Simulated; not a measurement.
# Fe2YSi2, PBE: a self-consistent calculation at fixed positions

Program: an electronic-structure code (development build), plane waves with its own PAW datasets. The cell is a known structure type with other elements put in, then strained and with its atoms displaced. It was generated, and needn't be a real material.

## Input

Lengths are in Å, energies in eV and positions fractional. Keys for the starting density, mixing and convergence are left out.

```yaml
crystal:
  lattice:
    - [-0.009488, 3.860236, -0.019609]
    - [3.873034, -0.009488, -0.01132]
    - [1.947024, 1.951793, -5.226872]
  atoms:
    - { symbol: Fe, position: [0.754834, 0.231119, 0.496464] }
    - { symbol: Fe, position: [0.229594, 0.775614, 0.496843] }
    - { symbol: "Y", position: [0.995325, 0.995101, 0.000546] }
    - { symbol: Si, position: [0.365143, 0.353498, 0.25267] }
    - { symbol: Si, position: [0.636257, 0.635971, 0.725286] }
kpoints:
  mp_grid: { grid: [5, 5, 4], shift: [0.0, 0.0, 0.0] }
magnetization:
  spin_polarized: false
scf:
  occupations: { method: fermi_dirac }
  lower_state_search: "off"
hamiltonian:
  pseudopotentials: { kind: paw }
  xc: pbe
basis:
  ecutwfc: 420
```

## Result

- Free energy: -14084.2344 eV per cell, -2816.8469 eV per atom (its zero depends on the PAW datasets)
- Energy extrapolated to zero smearing: -14084.1423 eV per cell
- Valence electrons: 51
- k-points at the start of the run: 51
- Spin: not polarised

Electrons near each atom are the smooth valence density's integral over a sphere (radii in Å: Fe 1.40, Y 1.40, Si 1.40). The spheres may overlap, only waves up to 11 Å⁻¹ are summed, and the values aren't ionic charges.

| Atom | Electrons |
|---|---|
| Fe 1 | 16.17 |
| Fe 2 | 16.19 |
| Y 3 | 8.87 |
| Si 4 | 3.84 |
| Si 5 | 3.90 |

Long-wave Fourier components of the smooth valence density, as its integral over the cell times exp(-iG·r), in electrons:

| h k l | d, Å | Re | Im |
|---|---|---|---|
| 0 0 1 | 5.211 | -20.7 | -0.66 |
| 0 1 1 | 3.637 | 0.38 | -0.08 |
| 1 0 1 | 3.632 | 2.06 | -0.13 |
| 0 1 0 | 3.623 | 7.81 | 0.05 |
| 1 0 0 | 3.608 | 6.17 | 0.29 |
| 1 -1 0 | 2.741 | -14.8 | -1.57 |
| 1 1 1 | 2.727 | -15.4 | -0.63 |
| 0 0 2 | 2.606 | 23.9 | 0.64 |
| 1 0 2 | 2.595 | 7.01 | 0.38 |
| 0 1 2 | 2.594 | 8.33 | 0.35 |
| 0 1 -1 | 2.579 | 2.49 | 0.23 |
| 1 0 -1 | 2.569 | 3.63 | 0.01 |
| 1 -1 1 | 2.429 | 23.1 | 1.75 |
| 1 1 2 | 2.428 | 23.7 | 1.59 |

This state isn't known to be the ground state.
